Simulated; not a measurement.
# Nd2O6V2, a composed functional +U: a self-consistent calculation at fixed positions

Program: an electronic-structure code (development build), plane waves with its own PAW datasets. The cell is strained, with displaced atoms. It was generated, and needn't be a real material.

## Input

Lengths are in Å, energies in eV and positions fractional. Keys for the starting density, mixing and convergence are left out.

```yaml
crystal:
  lattice:
    - [4.02595, -0.041851, -4.075788]
    - [-0.038182, 3.945504, 0.003669]
    - [4.000116, -0.034514, 4.049954]
  atoms:
    - { symbol: Nd, position: [0.009038, 0.022053, 0.012863] }
    - { symbol: Nd, position: [0.515895, 0.956997, 0.518825] }
    - { symbol: O, position: [0.253672, 0.545847, 0.230808] }
    - { symbol: O, position: [0.774492, 0.510136, 0.748319] }
    - { symbol: O, position: [0.251867, 0.46938, 0.7705] }
    - { symbol: O, position: [0.713534, 0.511063, 0.257595] }
    - { symbol: O, position: [0.997361, 0.999893, 0.488694] }
    - { symbol: O, position: [0.506941, 0.981175, 0.026505] }
    - { symbol: V, position: [0.988628, 0.492913, 0.482208] }
    - { symbol: V, position: [0.50855, 0.488977, 0.984753] }
kpoints:
  mp_grid: { grid: [3, 5, 3], shift: [0.5, 0.5, 0.5] }
magnetization:
  spin_polarized: false
scf:
  occupations: { method: gaussian, width: 0.0111 }
hamiltonian:
  pseudopotentials: { kind: paw }
  xc:
    exchange: { pbe: { weight: 1.0, kappa: 0.7, mu: 0.2276 } }
    correlation: pbe
  hubbard:
    projectors: all-electron-ortho-atomic
    sites: [{ species: V, l: d, u: 2.06, j: 0.97 }]
basis:
  ecutwfc: 420
```

## Result

- Free energy: -23910.7120 eV per cell, -2391.0712 eV per atom (its zero depends on the PAW datasets)
- Energy extrapolated to zero smearing: -23910.7096 eV per cell
- Valence electrons: 90
- k-points at the start of the run: 23
- Spin: not polarised

Electrons near each atom are the smooth valence density's integral over a sphere (radii in Å: Nd 1.40, O 0.95, V 1.40). The spheres may overlap, only waves up to 11 Å⁻¹ are summed, and the values aren't ionic charges.

| Atom | Electrons |
|---|---|
| Nd 1 | 11.39 |
| Nd 2 | 11.40 |
| O 3 | 5.63 |
| O 4 | 5.66 |
| O 5 | 5.65 |
| O 6 | 5.68 |
| O 7 | 5.67 |
| O 8 | 5.66 |
| V 9 | 12.73 |
| V 10 | 13.05 |

Eigenvalues of the Hubbard occupation matrices (for one spin):

- V 9 3d: 0.24 0.27 0.36 0.40 0.43
- V 10 3d: 0.27 0.30 0.33 0.38 0.42

Long-wave Fourier components of the smooth valence density, as the integral over the cell of the density times exp(-iG·r), in electrons:

| h k l | d, Å | Re | Im |
|---|---|---|---|
| 1 0 0 | 5.728 | -0.58 | 1.97 |
| 0 0 1 | 5.692 | 1.07 | -1.13 |
| 1 0 -1 | 4.063 | -12.0 | -1.72 |
| 1 0 1 | 4.012 | -12.4 | -4.30 |
| 0 1 0 | 3.945 | -12.4 | 1.80 |
| 1 -1 0 | 3.272 | 1.13 | 2.79 |
| 0 1 -1 | 3.261 | -2.77 | -1.75 |
| 1 1 0 | 3.227 | 0.33 | -3.88 |
| 0 1 1 | 3.224 | 1.34 | -3.37 |
| 2 0 0 | 2.864 | 19.9 | -2.20 |
| 0 0 2 | 2.846 | 18.8 | 0.42 |
| 1 -1 1 | 2.840 | 18.9 | 0.66 |
| 1 -1 -1 | 2.833 | 18.6 | -1.75 |
| 1 1 -1 | 2.828 | 19.3 | 4.68 |

This state isn't known to be the ground state. Spin polarisation was switched off, and a magnetic state may lie much lower.
